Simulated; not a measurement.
# Au4C6, a composed functional: a self-consistent calculation at fixed positions

Program: an electronic-structure code (development build), plane waves with its own PAW datasets. The cell is a known structure type with other elements put in, then strained and with its atoms displaced. It was generated, and needn't be a real material.

## Input

Lengths are in Å, energies in eV and positions fractional. Keys for the starting density, mixing and convergence are left out.

```yaml
crystal:
  lattice:
    - [5.085289, -0.125833, -0.096904]
    - [2.697591, -6.393548, -0.07269]
    - [1.352279, -0.046538, -3.89859]
  atoms:
    - { symbol: Au, position: [0.11125, 0.800265, 0.98814] }
    - { symbol: Au, position: [0.919889, 0.201339, 0.977088] }
    - { symbol: Au, position: [0.455382, 0.490961, 0.569667] }
    - { symbol: Au, position: [0.002867, 0.508789, 0.525297] }
    - { symbol: C, position: [0.676888, 0.007567, 0.522573] }
    - { symbol: C, position: [0.308807, 0.032256, 0.459793] }
    - { symbol: C, position: [0.556656, 0.258265, 0.852739] }
    - { symbol: C, position: [0.213762, 0.262942, 0.145587] }
    - { symbol: C, position: [0.44197, 0.756424, 0.196914] }
    - { symbol: C, position: [0.77019, 0.786062, 0.831964] }
kpoints:
  mp_grid: { grid: [3, 2, 3], shift: [0, 0, 0] }
magnetization:
  spin_polarized: false
scf:
  occupations: { method: cold, width: 0.2421 }
hamiltonian:
  pseudopotentials: { kind: paw }
  xc: { exchange: pbesol, correlation: pbesol, exx: { coeff: 0.112 } }
basis:
  ecutwfc: 420
```

## Result

The hybrid ran on the mesh above. Its free energy and density were then corrected to a 4×3×5 mesh, by adding the change that a PBEsol run showed between the two meshes.

- Free energy: -53561.8964 eV per cell, -5356.1896 eV per atom (its zero depends on the PAW datasets)
- Valence electrons: 100
- k-points at the start of the run: 10
- Spin: not polarised

Electrons near each atom are the smooth valence density's integral over a sphere (radii in Å: Au 1.40, C 1.06). The spheres may overlap, only waves up to 11 Å⁻¹ are summed, and the values aren't ionic charges.

| Atom | Electrons |
|---|---|
| Au 1 | 18.19 |
| Au 2 | 18.26 |
| Au 3 | 18.51 |
| Au 4 | 18.23 |
| C 5 | 3.28 |
| C 6 | 3.29 |
| C 7 | 3.98 |
| C 8 | 3.69 |
| C 9 | 3.51 |
| C 10 | 3.59 |

Long-wave Fourier components of the smooth valence density, as its integral over the cell times exp(-iG·r), in electrons:

| h k l | d, Å | Re | Im |
|---|---|---|---|
| 0 1 0 | 6.325 | -15.9 | -1.00 |
| 1 1 0 | 4.529 | 16.3 | 4.40 |
| 1 0 0 | 4.399 | 18.0 | -6.90 |
| 0 0 1 | 3.872 | 1.57 | 10.7 |
| 1 1 1 | 3.585 | 15.5 | -0.77 |
| 1 0 1 | 3.508 | 14.6 | 0.74 |
| 0 1 1 | 3.312 | 28.0 | -6.70 |
| 0 1 -1 | 3.293 | 25.6 | 5.91 |
| 1 2 0 | 3.230 | -6.98 | -4.89 |
| 0 2 0 | 3.162 | -0.34 | 0.94 |
| 1 -1 0 | 3.092 | -5.70 | 3.43 |
| 1 2 1 | 2.836 | 0.73 | 1.23 |
| 1 -1 1 | 2.725 | -1.07 | 1.32 |
| 1 1 -1 | 2.556 | 22.3 | -9.02 |

This state isn't known to be the ground state.
